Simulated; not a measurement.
# Rh3BGd, PBE: a self-consistent calculation at fixed positions

Program: an electronic-structure code (development build), plane waves with its own PAW datasets. The cell is strained, with displaced atoms. It was generated, and needn't be a real material.

## Input

Lengths are in Å, energies in eV and positions fractional. Keys for the starting density, mixing and convergence are left out.

```yaml
crystal:
  lattice:
    - [4.180009, 0.005474, 0.009862]
    - [0.005474, 4.238726, -0.002002]
    - [0.009862, -0.002002, 4.225139]
  atoms:
    - { symbol: Rh, position: [0.996786, 0.467555, 0.484342], spin: 1.0 }
    - { symbol: Rh, position: [0.49428, 0.004744, 0.510893], spin: -1.0 }
    - { symbol: Rh, position: [0.465164, 0.495521, 0.020322], spin: 1.0 }
    - { symbol: B, position: [0.500224, 0.459335, 0.525365] }
    - { symbol: Gd, position: [0.001001, 0.993028, 0.986882], spin: -7.0 }
kpoints:
  mp_grid: { grid: [4, 4, 4], shift: [0.5, 0.0, 0.0] }
magnetization:
  spin_polarized: true
scf:
  occupations: { method: gaussian, width: 0.0884 }
hamiltonian:
  pseudopotentials: { kind: paw }
  xc: pbe
basis:
  ecutwfc: 420
```

## Result

- Free energy: -28700.1873 eV per cell, -5740.0375 eV per atom (its zero depends on the PAW datasets)
- Energy extrapolated to zero smearing: -28700.1770 eV per cell
- Valence electrons: 72
- k-points at the start of the run: 32
- Spin: collinear
- Total spin moment of the cell: about -7.1 μB

Electrons near each atom are the smooth valence density's integral over a sphere (radii in Å: Rh 1.40, B 1.15, Gd 1.40). The spheres may overlap, only waves up to 11 Å⁻¹ are summed, and the values aren't ionic charges. The spin moments are the program's own, from other spheres that don't overlap.

| Atom | Electrons | Spin moment, μB |
|---|---|---|
| Rh 1 | 16.48 | 0.01 |
| Rh 2 | 16.50 | 0.02 |
| Rh 3 | 16.45 | 0.02 |
| B 4 | 3.45 | 0.00 |
| Gd 5 | 15.86 | -6.95 |

Long-wave Fourier components of the smooth valence density, as its integral over the cell times exp(-iG·r), in electrons:

| h k l | d, Å | Re | Im |
|---|---|---|---|
| 0 1 0 | 4.239 | -1.76 | -3.44 |
| 0 0 1 | 4.225 | -2.12 | -0.68 |
| 1 0 0 | 4.180 | -1.75 | -3.18 |
| 0 1 -1 | 2.994 | 0.96 | -0.77 |
| 0 1 1 | 2.991 | 0.55 | 6.77 |
| 1 1 0 | 2.980 | 0.90 | 0.92 |
| 1 0 1 | 2.978 | 1.07 | -2.03 |
| 1 -1 0 | 2.972 | 0.95 | 2.36 |
| 1 0 -1 | 2.965 | 1.55 | -2.38 |
| 1 1 1 | 2.438 | 33.0 | 4.13 |
| 1 -1 1 | 2.436 | 33.6 | 0.46 |
| 1 1 -1 | 2.432 | 32.9 | 4.13 |
| 1 -1 -1 | 2.426 | 32.5 | 0.48 |
| 0 2 0 | 2.119 | 28.7 | 3.75 |

This state isn't known to be the ground state.
